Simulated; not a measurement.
# Cu5Dy, r2SCAN: a self-consistent calculation at fixed positions

Program: an electronic-structure code (development build), plane waves with its own PAW datasets. The cell is strained, with displaced atoms. It was generated, and needn't be a real material.

## Input

Lengths are in Å, energies in eV and positions fractional. Keys for the starting density, mixing and convergence are left out.

```yaml
crystal:
  lattice:
    - [-0.057104, 3.544414, 3.463708]
    - [3.42067, -0.046823, 3.453427]
    - [3.41261, 3.526073, -0.038763]
  atoms:
    - { symbol: Cu, position: [0.638387, 0.662015, 0.623691] }
    - { symbol: Cu, position: [0.113586, 0.609366, 0.623998] }
    - { symbol: Cu, position: [0.617715, 0.645926, 0.138461] }
    - { symbol: Cu, position: [0.562197, 0.170222, 0.592402] }
    - { symbol: Dy, position: [0.961781, 0.011954, 0.022975] }
    - { symbol: Cu, position: [0.276034, 0.231505, 0.23184] }
kpoints:
  mp_grid: { grid: [5, 5, 5], shift: [0.5, 0.5, 0.5] }
magnetization:
  spin_polarized: false
scf:
  occupations: { method: fermi_dirac }
  lower_state_search: standard
hamiltonian:
  pseudopotentials: { kind: paw }
  xc: r2scan
basis:
  ecutwfc: 500
```

## Result

- Free energy: -43769.6662 eV per cell, -7294.9444 eV per atom (its zero depends on the PAW datasets)
- Energy extrapolated to zero smearing: -43769.4960 eV per cell
- Valence electrons: 115
- k-points at the start of the run: 63
- Spin: not polarised

Electrons near each atom are the smooth valence density's integral over a sphere (radii in Å: Cu 1.40, Dy 1.40). The spheres may overlap, only waves up to 11 Å⁻¹ are summed, and the values aren't ionic charges.

| Atom | Electrons |
|---|---|
| Cu 1 | 18.89 |
| Cu 2 | 18.85 |
| Cu 3 | 18.83 |
| Cu 4 | 18.96 |
| Dy 5 | 17.97 |
| Cu 6 | 18.42 |

Long-wave Fourier components of the smooth valence density, as its integral over the cell times exp(-iG·r), in electrons:

| h k l | d, Å | Re | Im |
|---|---|---|---|
| 1 0 0 | 4.067 | -13.3 | 6.50 |
| 0 1 0 | 4.049 | -6.30 | 5.51 |
| 0 0 1 | 4.038 | -9.55 | 0.97 |
| 1 1 1 | 3.978 | -1.57 | -13.2 |
| 1 0 1 | 3.558 | 5.44 | 4.84 |
| 1 1 0 | 3.478 | -12.4 | 3.54 |
| 0 1 1 | 3.445 | 1.13 | -6.50 |
| 1 -1 0 | 2.498 | 25.7 | -3.97 |
| 0 1 -1 | 2.497 | 25.2 | 5.68 |
| 2 1 1 | 2.477 | 21.7 | 10.3 |
| 1 0 -1 | 2.465 | 22.5 | -0.91 |
| 1 1 2 | 2.452 | 22.6 | 17.1 |
| 1 2 1 | 2.430 | 24.2 | 7.78 |
| 1 -1 1 | 2.148 | 27.0 | -18.3 |

This state isn't known to be the ground state.
